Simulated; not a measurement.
# AgNCu3, PBE: a self-consistent calculation at fixed positions

Program: an electronic-structure code (development build), plane waves with its own PAW datasets. The cell is a known structure type with other elements put in, at an estimated volume. It was generated, and needn't be a real material.

## Input

Lengths are in Å, energies in eV and positions fractional. Keys for the starting density, mixing and convergence are left out.

```yaml
crystal:
  lattice:
    - [4.0418511, 0.0, 0.0]
    - [0.0, 4.0418511, 0.0]
    - [0.0, 0.0, 4.0418511]
  atoms:
    - { symbol: Ag, position: [0.0, 0.0, 0.0] }
    - { symbol: "N", position: [0.5, 0.5, 0.5] }
    - { symbol: Cu, position: [0.0, 0.5, 0.5], spin: 1, spin_axis: [0.17599, -0.42273, 0.889] }
    - { symbol: Cu, position: [0.5, 0.0, 0.5], spin: 1, spin_axis: [-0.51728, -0.85466, 0.04458] }
    - { symbol: Cu, position: [0.5, 0.5, 0.0], spin: 1, spin_axis: [-0.72573, -0.01717, -0.68776] }
kpoints:
  mp_grid: { grid: [5, 5, 5], shift: [0.5, 0.5, 0.5] }
magnetization:
  noncollinear: true
  spin_orbit: false
scf:
  occupations: { method: fermi_dirac }
hamiltonian:
  pseudopotentials: { kind: paw }
  xc: pbe
basis:
  ecutwfc: 420
```

## Result

- Free energy: -27848.6365 eV per cell, -5569.7273 eV per atom (its zero depends on the PAW datasets)
- Energy extrapolated to zero smearing: -27848.6009 eV per cell
- Valence electrons: 81
- k-points at the start of the run: 27
- Spin: spinor wavefunctions, with every site's spin moment under 0.01 μB

Electrons near each atom are the smooth valence density's integral over a sphere (radii in Å: Ag 1.40, N 1.02, Cu 1.40). The spheres may overlap, only waves up to 11 Å⁻¹ are summed, and the values aren't ionic charges.

| Atom | Electrons |
|---|---|
| Ag 1 | 17.86 |
| N 2 | 4.84 |
| Cu 3 | 18.56 |
| Cu 4 | 18.56 |
| Cu 5 | 18.56 |

Long-wave Fourier components of the smooth valence density, as its integral over the cell times exp(-iG·r), in electrons:

| h k l | d, Å | Re | Im |
|---|---|---|---|
| 0 0 1 | 4.042 | -5.21 | 0.00 |
| 0 1 0 | 4.042 | -5.21 | 0.00 |
| 1 0 0 | 4.042 | -5.21 | 0.00 |
| 0 1 1 | 2.858 | 1.15 | 0.00 |
| 0 1 -1 | 2.858 | 1.15 | 0.00 |
| 1 0 1 | 2.858 | 1.15 | 0.00 |
| 1 0 -1 | 2.858 | 1.15 | 0.00 |
| 1 1 0 | 2.858 | 1.15 | 0.00 |
| 1 -1 0 | 2.858 | 1.15 | 0.00 |
| 1 1 1 | 2.334 | 45.6 | 0.00 |
| 1 1 -1 | 2.334 | 45.6 | 0.00 |
| 1 -1 1 | 2.334 | 45.6 | 0.00 |
| 1 -1 -1 | 2.334 | 45.6 | 0.00 |
| 0 0 2 | 2.021 | 44.9 | 0.00 |

This state isn't known to be the ground state.
